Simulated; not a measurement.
# Ge2Ag2La3S2K, r2SCAN: a self-consistent calculation at fixed positions

Program: an electronic-structure code (development build), plane waves with its own PAW datasets. The cell is a stack of two films. It was generated, and needn't be a real material.

## Input

Lengths are in Å, energies in eV and positions fractional. Keys for the starting density, mixing and convergence are left out.

```yaml
crystal:
  lattice:
    - [4.444965, 0.028424, -0.01268]
    - [1.091386, -9.108165, 0.066573]
    - [-0.021698, -0.05978, 7.461242]
  atoms:
    - { symbol: Ge, position: [0.093894, 0.307259, 0.427381] }
    - { symbol: Ge, position: [0.393951, 0.718586, 0.345602] }
    - { symbol: Ag, position: [0.928222, 0.67067, 0.161591] }
    - { symbol: Ag, position: [0.218073, 0.105423, 0.034271] }
    - { symbol: La, position: [0.600219, 0.373545, 0.121016] }
    - { symbol: La, position: [0.742979, 0.972686, 0.375138] }
    - { symbol: S, position: [0.37749, 0.433443, 0.739064] }
    - { symbol: S, position: [0.288339, 0.875715, 0.768566] }
    - { symbol: La, position: [0.786397, 0.638047, 0.756938] }
    - { symbol: K, position: [0.740337, 0.192327, 0.742946] }
kpoints:
  mp_grid: { grid: [4, 2, 3], shift: [0.5, 0.5, 0.0] }
magnetization:
  spin_polarized: false
scf:
  occupations: { method: fermi_dirac, width: 0.017 }
  lower_state_search: "off"
hamiltonian:
  pseudopotentials: { kind: paw }
  xc: r2scan
basis:
  ecutwfc: 500
```

## Result

- Free energy: -45966.0433 eV per cell, -4596.6043 eV per atom (its zero depends on the PAW datasets)
- Energy extrapolated to zero smearing: -45966.0393 eV per cell
- Valence electrons: 120
- k-points at the start of the run: 12
- Spin: not polarised

Electrons near each atom are the smooth valence density's integral over a sphere (radii in Å: Ge 1.40, Ag 1.40, La 1.40, S 1.32, K 1.40). The spheres may overlap, only waves up to 11 Å⁻¹ are summed, and the values aren't ionic charges.

| Atom | Electrons |
|---|---|
| Ge 1 | 12.63 |
| Ge 2 | 12.80 |
| Ag 3 | 18.10 |
| Ag 4 | 17.98 |
| La 5 | 8.14 |
| La 6 | 8.09 |
| S 7 | 5.37 |
| S 8 | 5.17 |
| La 9 | 8.10 |
| K 10 | 7.98 |

Long-wave Fourier components of the smooth valence density, as its integral over the cell times exp(-iG·r), in electrons:

| h k l | d, Å | Re | Im |
|---|---|---|---|
| 0 1 0 | 9.114 | -3.41 | 1.42 |
| 0 0 1 | 7.460 | 7.91 | -20.5 |
| 0 1 1 | 5.818 | 16.6 | 0.20 |
| 0 1 -1 | 5.729 | -6.78 | -5.43 |
| 0 2 0 | 4.557 | -21.6 | -19.8 |
| 1 0 0 | 4.417 | 8.92 | -6.22 |
| 1 1 0 | 4.163 | -11.0 | -11.9 |
| 0 2 1 | 3.916 | 3.18 | -10.1 |
| 0 2 -1 | 3.862 | 14.2 | -33.2 |
| 1 0 -1 | 3.813 | 8.67 | 4.93 |
| 1 -1 0 | 3.810 | 7.45 | -7.10 |
| 1 0 1 | 3.788 | -1.40 | -11.3 |
| 0 0 2 | 3.730 | -8.80 | 0.16 |
| 1 1 1 | 3.635 | -5.31 | 7.29 |

This state isn't known to be the ground state.
